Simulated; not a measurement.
# BaAs, r2SCAN: a self-consistent calculation at fixed positions

Program: an electronic-structure code (development build), plane waves with its own PAW datasets. The cell is a known structure type with other elements put in, at an estimated volume. It was generated, and needn't be a real material.

## Input

Lengths are in Å, energies in eV and positions fractional. Keys for the starting density, mixing and convergence are left out.

```yaml
crystal:
  lattice:
    - [0.0, 3.181333, 3.181333]
    - [3.181333, 0.0, 3.181333]
    - [3.181333, 3.181333, 0.0]
  atoms:
    - { symbol: Ba, position: [0.5, 0.5, 0.5] }
    - { symbol: As, position: [0.0, 0.0, 0.0] }
kpoints:
  mp_grid: { grid: [5, 5, 5], shift: [0.0, 0.0, 0.0] }
magnetization:
  spin_polarized: false
scf:
  occupations: { method: fermi_dirac }
  lower_state_search: "off"
hamiltonian:
  pseudopotentials: { kind: paw }
  xc: r2scan
basis:
  ecutwfc: 500
```

## Result

- Free energy: -10830.7179 eV per cell, -5415.3589 eV per atom (its zero depends on the PAW datasets)
- Energy extrapolated to zero smearing: -10830.6632 eV per cell
- Valence electrons: 25
- k-points at the start of the run: 10
- Spin: not polarised

Electrons near each atom are the smooth valence density's integral over a sphere (radii in Å: Ba 1.40, As 1.40). The spheres may overlap, only waves up to 11 Å⁻¹ are summed, and the values aren't ionic charges.

| Atom | Electrons |
|---|---|
| Ba 1 | 7.44 |
| As 2 | 14.06 |

Long-wave Fourier components of the smooth valence density, as its integral over the cell times exp(-iG·r), in electrons:

| h k l | d, Å | Re | Im |
|---|---|---|---|
| 0 0 1 | 3.674 | 6.71 | 0.00 |
| 0 1 0 | 3.674 | 6.71 | 0.00 |
| 1 0 0 | 3.674 | 6.71 | 0.00 |
| 1 1 1 | 3.674 | 6.71 | 0.00 |
| 0 1 1 | 3.181 | 14.3 | 0.00 |
| 1 0 1 | 3.181 | 14.3 | 0.00 |
| 1 1 0 | 3.181 | 14.3 | 0.00 |
| 0 1 -1 | 2.249 | 9.57 | 0.00 |
| 1 0 -1 | 2.249 | 9.57 | 0.00 |
| 1 1 2 | 2.249 | 9.57 | 0.00 |
| 1 2 1 | 2.249 | 9.57 | 0.00 |
| 1 -1 0 | 2.249 | 9.57 | 0.00 |
| 2 1 1 | 2.249 | 9.57 | 0.00 |
| 0 1 2 | 1.918 | 6.03 | 0.00 |

This state isn't known to be the ground state.
